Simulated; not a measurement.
# Lu2As2O8, PBE: a self-consistent calculation at fixed positions

Program: an electronic-structure code (development build), plane waves with its own PAW datasets. The cell is strained, with displaced atoms. It was generated, and needn't be a real material.

## Input

Lengths are in Å, energies in eV and positions fractional. Keys for the starting density, mixing and convergence are left out.

```yaml
crystal:
  lattice:
    - [-3.360169, 3.295779, 3.071316]
    - [3.295891, -3.23256, 2.929036]
    - [3.459171, 3.331562, -3.000767]
  atoms:
    - { symbol: Lu, position: [0.86201, 0.137208, 0.741447] }
    - { symbol: Lu, position: [0.156479, 0.891178, 0.243775] }
    - { symbol: As, position: [0.61877, 0.346127, 0.236633] }
    - { symbol: As, position: [0.383299, 0.621906, 0.736032] }
    - { symbol: O, position: [0.594305, 0.180188, 0.397804] }
    - { symbol: O, position: [0.222383, 0.272387, 0.58431] }
    - { symbol: O, position: [0.257105, 0.199115, 0.067715] }
    - { symbol: O, position: [0.204506, 0.629489, 0.931866] }
    - { symbol: O, position: [0.375735, 0.792085, 0.592859] }
    - { symbol: O, position: [0.800259, 0.372609, 0.093423] }
    - { symbol: O, position: [0.708902, 0.796106, 0.957867] }
    - { symbol: O, position: [0.810315, 0.72136, 0.437968] }
kpoints:
  mp_grid: { grid: [4, 4, 4], shift: [0.0, 0.0, 0.5] }
magnetization:
  spin_polarized: false
scf:
  occupations: { method: fermi_dirac }
  lower_state_search: "off"
hamiltonian:
  pseudopotentials: { kind: paw }
  xc: pbe
basis:
  ecutwfc: 420
```

## Result

- Free energy: -43715.2783 eV per cell, -3642.9399 eV per atom (its zero depends on the PAW datasets)
- Energy extrapolated to zero smearing: -43715.2783 eV per cell
- Valence electrons: 128
- k-points at the start of the run: 32
- Spin: not polarised

Electrons near each atom are the smooth valence density's integral over a sphere (radii in Å: Lu 1.40, As 1.40, O 0.95). The spheres may overlap, only waves up to 11 Å⁻¹ are summed, and the values aren't ionic charges.

| Atom | Electrons |
|---|---|
| Lu 1 | 23.07 |
| Lu 2 | 23.36 |
| As 3 | 19.32 |
| As 4 | 19.70 |
| O 5 | 6.35 |
| O 6 | 6.02 |
| O 7 | 5.95 |
| O 8 | 5.90 |
| O 9 | 6.43 |
| O 10 | 6.17 |
| O 11 | 6.07 |
| O 12 | 5.84 |

Long-wave Fourier components of the smooth valence density, as its integral over the cell times exp(-iG·r), in electrons:

| h k l | d, Å | Re | Im |
|---|---|---|---|
| 0 0 1 | 4.801 | 0.78 | -1.20 |
| 1 -1 0 | 4.659 | -5.57 | -0.38 |
| 1 0 -1 | 4.534 | 12.0 | -1.30 |
| 1 0 0 | 4.495 | 3.33 | -2.65 |
| 0 1 0 | 4.436 | 11.6 | -3.58 |
| 0 1 -1 | 4.399 | -7.03 | 4.43 |
| 1 -1 -1 | 3.376 | 64.5 | -3.13 |
| 1 -1 1 | 3.312 | -64.9 | 0.57 |
| 1 1 -1 | 2.999 | 2.61 | -3.34 |
| 1 0 -2 | 2.726 | 3.21 | 1.36 |
| 0 1 1 | 2.704 | -1.82 | -3.90 |
| 1 0 1 | 2.701 | -1.62 | 1.43 |
| 2 -1 -1 | 2.694 | -7.41 | 1.86 |
| 0 1 -2 | 2.679 | -2.39 | 5.53 |

This state isn't known to be the ground state.
